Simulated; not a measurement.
# Rb2Nb2O6, a composed functional: a self-consistent calculation at fixed positions

Program: an electronic-structure code (development build), plane waves with its own PAW datasets. The cell is a slab in vacuum. It was generated, and needn't be a real material.

## Input

Lengths are in Å, energies in eV and positions fractional. Keys for the starting density, mixing and convergence are left out.

```yaml
crystal:
  lattice:
    - [5.858833, 0.0, 0.0]
    - [-0.014782, -3.979333, 0.0]
    - [0.0, 0.0, 17.890617]
  atoms:
    - { symbol: Rb, position: [0.665618, 0.039045, 0.114096], spin: 0.0 }
    - { symbol: Rb, position: [0.190158, 0.036535, 0.305727], spin: 0.0 }
    - { symbol: Nb, position: [0.131454, 0.51202, 0.133309], spin: 1.0 }
    - { symbol: Nb, position: [0.706265, 0.532875, 0.297547], spin: 1.0 }
    - { symbol: O, position: [0.861053, 0.578564, 0.022132], spin: 0.0 }
    - { symbol: O, position: [0.396627, 0.499758, 0.202618], spin: 0.0 }
    - { symbol: O, position: [0.335057, 0.503795, 0.048646], spin: 0.0 }
    - { symbol: O, position: [0.93972, 0.525999, 0.209119], spin: 0.0 }
    - { symbol: O, position: [0.146445, 0.998223, 0.119349], spin: 0.0 }
    - { symbol: O, position: [0.646249, 0.974766, 0.281312], spin: 0.0 }
kpoints:
  mp_grid: { grid: [3, 5, 1], shift: [0.5, 0.5, 0.0] }
magnetization:
  spin_polarized: true
scf:
  occupations: { method: fermi_dirac }
hamiltonian:
  pseudopotentials: { kind: paw }
  xc: { exchange: { pbe: 0.75, rpw86: 0.25 }, correlation: pbe }
basis:
  ecutwfc: 420
```

## Result

- Free energy: -19087.8756 eV per cell, -1908.7876 eV per atom (its zero depends on the PAW datasets)
- Energy extrapolated to zero smearing: -19087.7868 eV per cell
- Valence electrons: 80
- k-points at the start of the run: 8
- Spin: collinear
- Total spin moment of the cell: about 0.0 μB

Electrons near each atom are the smooth valence density's integral over a sphere (radii in Å: Rb 1.40, Nb 1.40, O 0.95). The spheres may overlap, only waves up to 11 Å⁻¹ are summed, and the values aren't ionic charges. The spin moments are the program's own, from other spheres that don't overlap.

| Atom | Electrons | Spin moment, μB |
|---|---|---|
| Rb 1 | 7.51 | -0.01 |
| Rb 2 | 7.50 | 0.03 |
| Nb 3 | 12.32 | 0.05 |
| Nb 4 | 11.53 | 0.54 |
| O 5 | 5.22 | -1.23 |
| O 6 | 5.61 | 0.04 |
| O 7 | 5.47 | -0.57 |
| O 8 | 5.84 | 0.00 |
| O 9 | 5.70 | -0.15 |
| O 10 | 5.72 | -0.05 |

Long-wave Fourier components of the smooth valence density, as its integral over the cell times exp(-iG·r), in electrons:

| h k l | d, Å | Re | Im |
|---|---|---|---|
| 0 0 1 | 17.891 | 26.6 | -59.4 |
| 0 0 2 | 8.945 | -20.6 | -22.6 |
| 0 0 3 | 5.963 | 1.71 | -0.58 |
| 1 0 0 | 5.859 | 4.69 | 0.06 |
| 1 0 1 | 5.568 | 6.81 | -8.31 |
| 1 0 -1 | 5.568 | 4.86 | -4.47 |
| 1 0 2 | 4.901 | -8.64 | -11.8 |
| 1 0 -2 | 4.901 | 14.3 | 2.28 |
| 0 0 4 | 4.473 | -0.82 | -16.8 |
| 1 0 3 | 4.179 | -15.8 | 6.35 |
| 1 0 -3 | 4.179 | 4.57 | 16.4 |
| 0 1 0 | 3.979 | -15.6 | 4.04 |
| 0 1 1 | 3.884 | -8.01 | 10.9 |
| 0 1 -1 | 3.884 | -12.2 | -7.18 |

This state isn't known to be the ground state.
